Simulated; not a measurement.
# NiSnF6, r2SCAN +U: a self-consistent calculation at fixed positions

Program: an electronic-structure code (development build), plane waves with its own PAW datasets. The cell is a slab in vacuum. It was generated, and needn't be a real material.

## Input

Lengths are in Å, energies in eV and positions fractional. Keys for the starting density, mixing and convergence are left out.

```yaml
crystal:
  lattice:
    - [5.300856, 0.0, 0.0]
    - [2.630484, 4.605358, 0.0]
    - [0.0, 0.0, 20.49687951]
  atoms:
    - { symbol: Ni, position: [0.218171, 0.179067, 0.58530273] }
    - { symbol: Sn, position: [0.864463, 0.898964, 0.47206308] }
    - { symbol: F, position: [0.207875, 0.599283, 0.53014201] }
    - { symbol: F, position: [0.809726, 0.2178, 0.52404497] }
    - { symbol: F, position: [0.626476, 0.819233, 0.52389363] }
    - { symbol: F, position: [0.536639, 0.163279, 0.41568249] }
    - { symbol: F, position: [0.925992, 0.546691, 0.41469727] }
    - { symbol: F, position: [0.158986, 0.930308, 0.41695892] }
kpoints:
  mp_grid: { grid: [4, 4, 1], shift: [0.5, 0.0, 0.0] }
magnetization:
  spin_polarized: true
scf:
  occupations: { method: fermi_dirac, width: 0.0197 }
hamiltonian:
  pseudopotentials: { kind: paw }
  xc: r2scan
  hubbard:
    projectors: all-electron-ortho-atomic
    sites: [{ species: Ni, l: d, u_eff: 1.31 }]
efield:
  axis: 3
  dipole_correction: true
  amplitude: 0.172
basis:
  ecutwfc: 500
```

## Result

- Free energy: -16736.7395 eV per cell, -2092.0924 eV per atom (its zero depends on the PAW datasets)
- Energy extrapolated to zero smearing: -16736.7307 eV per cell
- Valence electrons: 74
- k-points at the start of the run: 8
- Spin: collinear
- Total spin moment of the cell: about 2.0 μB

Electrons near each atom are the smooth valence density's integral over a sphere (radii in Å: Ni 1.38, Sn 1.40, F 0.96). The spheres may overlap, only waves up to 11 Å⁻¹ are summed, and the values aren't ionic charges. The spin moments are the program's own, from other spheres that don't overlap.

| Atom | Electrons | Spin moment, μB |
|---|---|---|
| Ni 1 | 16.53 | 1.26 |
| Sn 2 | 12.95 | 0.00 |
| F 3 | 6.68 | 0.01 |
| F 4 | 6.75 | 0.01 |
| F 5 | 6.77 | 0.01 |
| F 6 | 6.64 | 0.17 |
| F 7 | 6.55 | 0.34 |
| F 8 | 6.63 | 0.15 |

Eigenvalues of the Hubbard occupation matrices (spin up; spin down):

- Ni 1 3d: 1.00 1.00 1.00 1.00 1.00; 0.03 0.68 0.99 1.00 1.00

Long-wave Fourier components of the smooth valence density, as the integral over the cell of the density times exp(-iG·r), in electrons:

| h k l | d, Å | Re | Im |
|---|---|---|---|
| 0 0 1 | 20.497 | -67.6 | -0.73 |
| 0 0 2 | 10.248 | 50.3 | 0.87 |
| 0 0 3 | 6.832 | -27.4 | -0.03 |
| 0 0 4 | 5.124 | 5.14 | -1.75 |
| 0 1 0 | 4.605 | 16.7 | -5.44 |
| 1 0 0 | 4.603 | 12.3 | -4.09 |
| 1 1 0 | 4.586 | -11.7 | 5.35 |
| 0 1 1 | 4.493 | -8.19 | 3.63 |
| 0 1 -1 | 4.493 | -22.2 | 3.43 |
| 1 0 1 | 4.491 | -3.16 | 0.95 |
| 1 0 -1 | 4.491 | -19.3 | 3.09 |
| 1 1 1 | 4.475 | 16.2 | -10.6 |
| 1 1 -1 | 4.475 | 2.94 | -1.63 |
| 0 1 2 | 4.201 | -0.79 | 1.81 |

This state isn't known to be the ground state.
